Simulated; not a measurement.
# Cd2Mn2O6, LDA +U: a self-consistent calculation at fixed positions

Program: an electronic-structure code (development build), plane waves with its own PAW datasets. The cell is a known structure type with other elements put in, at an estimated volume. It was generated, and needn't be a real material.

## Input

Lengths are in Å, energies in eV and positions fractional. Keys for the starting density, mixing and convergence are left out.

```yaml
crystal:
  lattice:
    - [3.82139774, 0.0, 0.0]
    - [0.0, 3.82139774, 0.0]
    - [0.0, 0.0, 7.64279547]
  atoms:
    - { symbol: Cd, position: [0.0, 0.0, 0.0] }
    - { symbol: Cd, position: [0.0, 0.0, 0.5] }
    - { symbol: Mn, position: [0.5, 0.5, 0.25] }
    - { symbol: Mn, position: [0.5, 0.5, 0.75] }
    - { symbol: O, position: [0.0, 0.5, 0.25] }
    - { symbol: O, position: [0.0, 0.5, 0.75] }
    - { symbol: O, position: [0.5, 0.0, 0.25] }
    - { symbol: O, position: [0.5, 0.0, 0.75] }
    - { symbol: O, position: [0.5, 0.5, 0.0] }
    - { symbol: O, position: [0.5, 0.5, 0.5] }
kpoints:
  mp_grid: { grid: [5, 5, 3], shift: [0.5, 0.5, 0.0] }
magnetization:
  spin_polarized: true
scf:
  occupations: { method: fermi_dirac, width: 0.0197 }
hamiltonian:
  pseudopotentials: { kind: paw }
  xc: lda
  hubbard:
    projectors: all-electron-ortho-atomic
    sites:
      - { species: Mn, l: d, u_eff: 5.05 }
      - { species: O, l: p, u_eff: 0.0 }
    v: [{ species: [Mn, O], l: [d, p], v: 0.28, r_cut: 2.293 }]
basis:
  ecutwfc: 420
```

## Result

- Free energy: -27239.8619 eV per cell, -2723.9862 eV per atom (its zero depends on the PAW datasets)
- Energy extrapolated to zero smearing: -27239.8600 eV per cell
- Valence electrons: 106
- k-points at the start of the run: 12
- Spin: collinear
- Total spin moment of the cell: about 6.2 μB

Electrons near each atom are the smooth valence density's integral over a sphere (radii in Å: Cd 1.40, Mn 1.40, O 0.95). The spheres may overlap, only waves up to 11 Å⁻¹ are summed, and the values aren't ionic charges. The spin moments are the program's own, from other spheres that don't overlap.

| Atom | Electrons | Spin moment, μB |
|---|---|---|
| Cd 1 | 18.36 | 0.03 |
| Cd 2 | 18.36 | 0.03 |
| Mn 3 | 15.63 | 2.88 |
| Mn 4 | 15.63 | 2.88 |
| O 5 | 5.62 | -0.08 |
| O 6 | 5.62 | -0.08 |
| O 7 | 5.62 | -0.08 |
| O 8 | 5.62 | -0.08 |
| O 9 | 5.62 | -0.08 |
| O 10 | 5.62 | -0.08 |

Long-wave Fourier components of the smooth valence density, as its integral over the cell times exp(-iG·r), in electrons:

| h k l | d, Å | Re | Im |
|---|---|---|---|
| 0 1 0 | 3.821 | -2.42 | 0.00 |
| 1 0 0 | 3.821 | -2.42 | 0.00 |
| 0 0 2 | 3.821 | -2.40 | 0.00 |
| 1 1 0 | 2.702 | 35.6 | 0.00 |
| 1 -1 0 | 2.702 | 35.6 | 0.00 |
| 0 1 2 | 2.702 | 35.6 | 0.00 |
| 0 1 -2 | 2.702 | 35.6 | 0.00 |
| 1 0 2 | 2.702 | 35.6 | 0.00 |
| 1 0 -2 | 2.702 | 35.6 | 0.00 |
| 1 1 2 | 2.206 | 24.8 | 0.00 |
| 1 1 -2 | 2.206 | 24.8 | 0.00 |
| 1 -1 2 | 2.206 | 24.8 | 0.00 |
| 1 -1 -2 | 2.206 | 24.8 | 0.00 |
| 0 2 0 | 1.911 | 48.5 | 0.00 |

This state isn't known to be the ground state.
